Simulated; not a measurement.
# F6ZnRb2Na, RPBE: a self-consistent calculation at fixed positions

Program: an electronic-structure code (development build), plane waves with its own PAW datasets. The cell is a known structure type with other elements put in, then strained and with its atoms displaced. It was generated, and needn't be a real material.

## Input

Lengths are in Å, energies in eV and positions fractional. Keys for the starting density, mixing and convergence are left out.

```yaml
crystal:
  lattice:
    - [-0.001994, 5.849437, 0.002544]
    - [5.853819, -0.001994, -0.004874]
    - [2.929481, 2.921859, -4.292697]
  atoms:
    - { symbol: F, position: [0.248514, 0.216556, 0.54008] }
    - { symbol: F, position: [0.813429, 0.752491, 0.406865] }
    - { symbol: Zn, position: [0.976648, 0.97483, 0.005656] }
    - { symbol: Rb, position: [0.764563, 0.220314, 0.50862] }
    - { symbol: Rb, position: [0.279337, 0.766699, 0.438949] }
    - { symbol: F, position: [0.157456, 0.165168, 0.067179] }
    - { symbol: F, position: [0.183799, 0.758831, 0.018951] }
    - { symbol: F, position: [0.767506, 0.772254, 0.983366] }
    - { symbol: F, position: [0.743067, 0.189835, 0.024703] }
    - { symbol: Na, position: [0.45893, 0.503701, 0.063447] }
kpoints:
  mp_grid: { grid: [4, 4, 4], shift: [0.0, 0.5, 0.0] }
magnetization:
  spin_polarized: false
scf:
  occupations: { method: fermi_dirac }
  lower_state_search: "off"
hamiltonian:
  pseudopotentials: { kind: paw }
  xc: rpbe
total_charge: 1
basis:
  ecutwfc: 420
```

## Result

- Free energy: -16231.9372 eV per cell, -1623.1937 eV per atom (its zero depends on the PAW datasets)
- Energy extrapolated to zero smearing: -16231.7948 eV per cell
- Valence electrons: 80
- k-points at the start of the run: 32
- Spin: not polarised

Electrons near each atom are the smooth valence density's integral over a sphere (radii in Å: F 0.96, Zn 1.40, Rb 1.40, Na 1.40). The spheres may overlap, only waves up to 11 Å⁻¹ are summed, and the values aren't ionic charges.

| Atom | Electrons |
|---|---|
| F 1 | 6.66 |
| F 2 | 6.70 |
| Zn 3 | 13.51 |
| Rb 4 | 7.48 |
| Rb 5 | 7.48 |
| F 6 | 6.66 |
| F 7 | 6.72 |
| F 8 | 6.72 |
| F 9 | 6.66 |
| Na 10 | 8.46 |

Long-wave Fourier components of the smooth valence density, as its integral over the cell times exp(-iG·r), in electrons:

| h k l | d, Å | Re | Im |
|---|---|---|---|
| 0 1 1 | 4.840 | 11.0 | 5.72 |
| 1 0 0 | 4.836 | 10.9 | 0.61 |
| 0 1 0 | 4.832 | 12.3 | 3.19 |
| 1 0 1 | 4.832 | 6.46 | 2.45 |
| 0 0 1 | 4.292 | 18.0 | -10.7 |
| 1 -1 0 | 4.139 | 18.0 | 0.14 |
| 1 1 1 | 4.136 | 18.2 | 1.40 |
| 1 -1 -1 | 2.982 | 12.9 | 5.83 |
| 1 1 2 | 2.979 | 12.2 | -2.01 |
| 1 1 0 | 2.977 | 14.4 | 4.83 |
| 1 -1 1 | 2.977 | 12.9 | -0.57 |
| 0 2 1 | 2.927 | 12.1 | 0.98 |
| 2 0 1 | 2.925 | 14.0 | -6.64 |
| 0 1 2 | 2.572 | -4.64 | 1.80 |

This state isn't known to be the ground state.
